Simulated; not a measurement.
# Na4HgP2, PBE: a self-consistent calculation at fixed positions

Program: an electronic-structure code (development build), plane waves with its own PAW datasets. The cell matches entry 7222946 of the Crystallography Open Database, at 0.999 times its volume per atom.

## Input

Lengths are in Å, energies in eV and positions fractional. Keys for the starting density, mixing and convergence are left out.

```yaml
crystal:
  lattice:
    - [5.006577, 0.0, 0.0]
    - [-2.503289, 4.335828, 0.0]
    - [0.0, -2.890549, 8.47992]
  atoms:
    - { symbol: Na, position: [0.2075, 0.415, 0.6225] }
    - { symbol: Na, position: [0.7925, 0.585, 0.3775] }
    - { symbol: Hg, position: [0.0, 0.0, 0.0] }
    - { symbol: P, position: [0.0933, 0.1866, 0.2799] }
    - { symbol: P, position: [0.9067, 0.8134, 0.7201] }
    - { symbol: Na, position: [0.4019, 0.8038, 0.2057] }
    - { symbol: Na, position: [0.5981, 0.1962, 0.7943] }
kpoints:
  mp_grid: { grid: [4, 5, 2], shift: [0.5, 0.5, 0.0] }
magnetization:
  spin_polarized: false
scf:
  occupations: { method: fermi_dirac }
  lower_state_search: "off"
hamiltonian:
  pseudopotentials: { kind: paw }
  xc: pbe
basis:
  ecutwfc: 420
```

## Result

- Free energy: -21273.1018 eV per cell, -3039.0145 eV per atom (its zero depends on the PAW datasets)
- Energy extrapolated to zero smearing: -21273.1014 eV per cell
- Valence electrons: 66
- k-points at the start of the run: 20
- Spin: not polarised

Electrons near each atom are the smooth valence density's integral over a sphere (radii in Å: Na 1.40, Hg 1.40, P 1.39). The spheres may overlap, only waves up to 11 Å⁻¹ are summed, and the values aren't ionic charges.

| Atom | Electrons |
|---|---|
| Na 1 | 8.27 |
| Na 2 | 8.27 |
| Hg 3 | 18.75 |
| P 4 | 4.48 |
| P 5 | 4.48 |
| Na 6 | 8.27 |
| Na 7 | 8.27 |

Long-wave Fourier components of the smooth valence density, as its integral over the cell times exp(-iG·r), in electrons:

| h k l | d, Å | Re | Im |
|---|---|---|---|
| 0 0 1 | 8.480 | 9.43 | 0.00 |
| 1 0 0 | 4.274 | 12.7 | 0.00 |
| 0 1 -1 | 4.274 | 12.7 | 0.00 |
| 1 -1 0 | 4.274 | 12.7 | 0.00 |
| 0 0 2 | 4.240 | -2.89 | 0.00 |
| 0 1 0 | 4.104 | 9.84 | 0.00 |
| 1 0 -1 | 4.104 | 9.84 | 0.00 |
| 1 -1 1 | 4.104 | 9.84 | 0.00 |
| 1 0 1 | 3.583 | 6.40 | 0.00 |
| 0 1 -2 | 3.583 | 6.40 | 0.00 |
| 1 -1 -1 | 3.583 | 6.40 | 0.00 |
| 1 0 -2 | 3.300 | 36.3 | 0.00 |
| 0 1 1 | 3.300 | 36.3 | 0.00 |
| 1 -1 2 | 3.300 | 36.3 | 0.00 |

This state isn't known to be the ground state.
